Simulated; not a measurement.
# Li3Hg4, PBE: a self-consistent calculation at fixed positions

Program: an electronic-structure code (development build), plane waves with its own PAW datasets. The cell is a crystal's, with a point defect. It was generated, and needn't be a real material.

## Input

Lengths are in Å, energies in eV and positions fractional. Keys for the starting density, mixing and convergence are left out.

```yaml
crystal:
  lattice:
    - [6.55168, 0.105416, 0.074872]
    - [0.105416, 6.652391, 0.02771]
    - [0.037436, 0.013855, 3.39162]
  atoms:
    - { symbol: Li, position: [0.966523, 0.982787, 0.983404] }
    - { symbol: Li, position: [0.483513, 0.005855, 0.9752] }
    - { symbol: Li, position: [0.484006, 0.509887, 0.984347] }
    - { symbol: Hg, position: [0.244169, 0.227878, 0.494605] }
    - { symbol: Hg, position: [0.232385, 0.751829, 0.550166] }
    - { symbol: Hg, position: [0.755013, 0.252851, 0.468864] }
    - { symbol: Hg, position: [0.740519, 0.74265, 0.504437] }
kpoints:
  mp_grid: { grid: [3, 3, 5], shift: [0.0, 0.0, 0.0] }
magnetization:
  spin_polarized: false
scf:
  occupations: { method: fermi_dirac }
  lower_state_search: "off"
hamiltonian:
  pseudopotentials: { kind: paw }
  xc: pbe
basis:
  ecutwfc: 420
```

## Result

- Free energy: -55869.8322 eV per cell, -7981.4046 eV per atom (its zero depends on the PAW datasets)
- Energy extrapolated to zero smearing: -55869.7888 eV per cell
- Valence electrons: 89
- k-points at the start of the run: 23
- Spin: not polarised

Electrons near each atom are the smooth valence density's integral over a sphere (radii in Å: Li 1.40, Hg 1.40). The spheres may overlap, only waves up to 11 Å⁻¹ are summed, and the values aren't ionic charges.

| Atom | Electrons |
|---|---|
| Li 1 | 2.75 |
| Li 2 | 2.71 |
| Li 3 | 2.66 |
| Hg 4 | 18.55 |
| Hg 5 | 18.56 |
| Hg 6 | 18.54 |
| Hg 7 | 18.55 |

Long-wave Fourier components of the smooth valence density, as its integral over the cell times exp(-iG·r), in electrons:

| h k l | d, Å | Re | Im |
|---|---|---|---|
| 0 1 0 | 6.650 | 4.11 | 0.51 |
| 1 0 0 | 6.548 | -0.45 | 0.10 |
| 1 1 0 | 4.742 | 2.43 | -3.10 |
| 1 -1 0 | 4.593 | 2.29 | -2.89 |
| 0 0 1 | 3.391 | -48.1 | 2.24 |
| 0 2 0 | 3.325 | -47.7 | -4.14 |
| 2 0 0 | 3.274 | -47.5 | -3.06 |
| 1 0 1 | 3.039 | 2.39 | -0.40 |
| 0 1 1 | 3.030 | -6.50 | 0.84 |
| 0 1 -1 | 3.011 | 7.80 | 0.21 |
| 1 2 0 | 3.003 | -5.84 | 0.27 |
| 1 0 -1 | 2.984 | -8.65 | -0.46 |
| 2 1 0 | 2.975 | 4.53 | 1.12 |
| 1 -2 0 | 2.927 | -0.68 | -1.21 |

This state isn't known to be the ground state.
